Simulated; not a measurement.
# Sb2Te4Ni4, PBE: a self-consistent calculation at fixed positions

Program: an electronic-structure code (development build), plane waves with its own PAW datasets. The cell is strained, with displaced atoms. It was generated, and needn't be a real material.

## Input

Lengths are in Å, energies in eV and positions fractional. Keys for the starting density, mixing and convergence are left out.

```yaml
crystal:
  lattice:
    - [3.854637, -0.031677, 0.013794]
    - [-1.954751, 3.407957, -0.020829]
    - [0.055254, -0.064439, 15.646648]
  atoms:
    - { symbol: Sb, position: [0.298632, 0.683022, 0.244332] }
    - { symbol: Sb, position: [0.679463, 0.354854, 0.746076] }
    - { symbol: Te, position: [0.34657, 0.695786, 0.57139] }
    - { symbol: Te, position: [0.620614, 0.362388, 0.092375] }
    - { symbol: Te, position: [0.33184, 0.676035, 0.899768] }
    - { symbol: Te, position: [0.700972, 0.313429, 0.40349] }
    - { symbol: Ni, position: [0.988943, 0.928277, 0.153097] }
    - { symbol: Ni, position: [0.978328, 0.016233, 0.668383] }
    - { symbol: Ni, position: [0.050985, 0.012691, 0.331863] }
    - { symbol: Ni, position: [0.948689, 0.935972, 0.843564] }
kpoints:
  mp_grid: { grid: [5, 5, 2], shift: [0.0, 0.0, 0.5] }
magnetization:
  spin_polarized: false
scf:
  occupations: { method: fermi_dirac }
  lower_state_search: "off"
hamiltonian:
  pseudopotentials: { kind: paw }
  xc: pbe
basis:
  ecutwfc: 420
```

## Result

- Free energy: -64247.8127 eV per cell, -6424.7813 eV per atom (its zero depends on the PAW datasets)
- Energy extrapolated to zero smearing: -64247.7259 eV per cell
- Valence electrons: 166
- k-points at the start of the run: 25
- Spin: not polarised

Electrons near each atom are the smooth valence density's integral over a sphere (radii in Å: Sb 1.40, Te 1.40, Ni 1.38). The spheres may overlap, only waves up to 11 Å⁻¹ are summed, and the values aren't ionic charges.

| Atom | Electrons |
|---|---|
| Sb 1 | 13.24 |
| Sb 2 | 13.20 |
| Te 3 | 14.03 |
| Te 4 | 14.35 |
| Te 5 | 14.31 |
| Te 6 | 14.18 |
| Ni 7 | 18.30 |
| Ni 8 | 17.77 |
| Ni 9 | 18.01 |
| Ni 10 | 18.17 |

Long-wave Fourier components of the smooth valence density, as its integral over the cell times exp(-iG·r), in electrons:

| h k l | d, Å | Re | Im |
|---|---|---|---|
| 0 0 1 | 15.646 | 1.50 | -1.26 |
| 0 0 2 | 7.823 | -33.0 | 0.88 |
| 0 0 3 | 5.215 | -5.54 | -1.50 |
| 0 0 4 | 3.912 | -43.2 | -3.62 |
| 0 1 0 | 3.392 | 26.2 | 12.1 |
| 1 -1 0 | 3.375 | 23.9 | -8.85 |
| 1 0 0 | 3.328 | 27.2 | 1.96 |
| 0 1 -1 | 3.320 | -0.13 | 8.29 |
| 0 1 1 | 3.309 | -4.28 | 8.53 |
| 1 -1 1 | 3.306 | -4.01 | -4.32 |
| 1 -1 -1 | 3.292 | 20.6 | -9.44 |
| 1 0 1 | 3.256 | -8.49 | 1.30 |
| 1 0 -1 | 3.254 | 7.75 | 2.83 |
| 0 0 5 | 3.129 | -13.9 | 4.54 |

This state isn't known to be the ground state.
